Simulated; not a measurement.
# PdPtF6, r2SCAN: a self-consistent calculation at fixed positions

Program: an electronic-structure code (development build), plane waves with its own PAW datasets. The cell matches entry 1538920 of the Crystallography Open Database, at 1.009 times its volume per atom.

## Input

Lengths are in Å, energies in eV and positions fractional. Keys for the starting density, mixing and convergence are left out.

```yaml
crystal:
  lattice:
    - [2.52627693, 1.45855135, 4.78578543]
    - [-2.52627693, 1.45855135, 4.78578543]
    - [0.0, -2.91709267, 4.78578543]
  atoms:
    - { symbol: Pd, position: [0.0, 0.0, 0.0] }
    - { symbol: Pt, position: [0.5, 0.5, 0.5] }
    - { symbol: F, position: [0.2743, 0.8908, 0.571] }
    - { symbol: F, position: [0.571, 0.2743, 0.8908] }
    - { symbol: F, position: [0.8908, 0.571, 0.2743] }
    - { symbol: F, position: [0.7257, 0.1092, 0.429] }
    - { symbol: F, position: [0.429, 0.7257, 0.1092] }
    - { symbol: F, position: [0.1092, 0.429, 0.7257] }
kpoints:
  mp_grid: { grid: [4, 4, 4], shift: [0.0, 0.0, 0.0] }
magnetization:
  spin_polarized: false
scf:
  occupations: { method: gaussian, width: 0.0857 }
  lower_state_search: "off"
hamiltonian:
  pseudopotentials: { kind: paw }
  xc: r2scan
basis:
  ecutwfc: 500
```

## Result

- Free energy: -24374.7579 eV per cell, -3046.8447 eV per atom (its zero depends on the PAW datasets)
- Energy extrapolated to zero smearing: -24374.7199 eV per cell
- Valence electrons: 78
- k-points at the start of the run: 14
- Spin: not polarised

Electrons near each atom are the smooth valence density's integral over a sphere (radii in Å: Pd 1.40, Pt 1.40, F 0.96). The spheres may overlap, only waves up to 11 Å⁻¹ are summed, and the values aren't ionic charges.

| Atom | Electrons |
|---|---|
| Pd 1 | 16.86 |
| Pt 2 | 17.68 |
| F 3 | 6.73 |
| F 4 | 6.73 |
| F 5 | 6.73 |
| F 6 | 6.73 |
| F 7 | 6.73 |
| F 8 | 6.73 |

Long-wave Fourier components of the smooth valence density, as its integral over the cell times exp(-iG·r), in electrons:

| h k l | d, Å | Re | Im |
|---|---|---|---|
| 1 1 1 | 4.786 | -2.77 | 0.00 |
| 0 1 0 | 4.186 | -2.78 | 0.00 |
| 1 0 0 | 4.186 | -2.78 | 0.00 |
| 0 0 1 | 4.186 | -2.78 | 0.00 |
| 1 0 1 | 3.736 | 26.7 | 0.00 |
| 1 1 0 | 3.736 | 26.7 | 0.00 |
| 0 1 1 | 3.736 | 26.7 | 0.00 |
| 2 1 1 | 2.775 | 20.1 | 0.00 |
| 1 1 2 | 2.775 | 20.1 | 0.00 |
| 1 2 1 | 2.775 | 20.1 | 0.00 |
| 1 -1 0 | 2.526 | 4.64 | 0.00 |
| 0 1 -1 | 2.526 | 4.64 | 0.00 |
| 1 0 -1 | 2.526 | 4.64 | 0.00 |
| 2 2 1 | 2.401 | 3.55 | 0.00 |

This state isn't known to be the ground state.
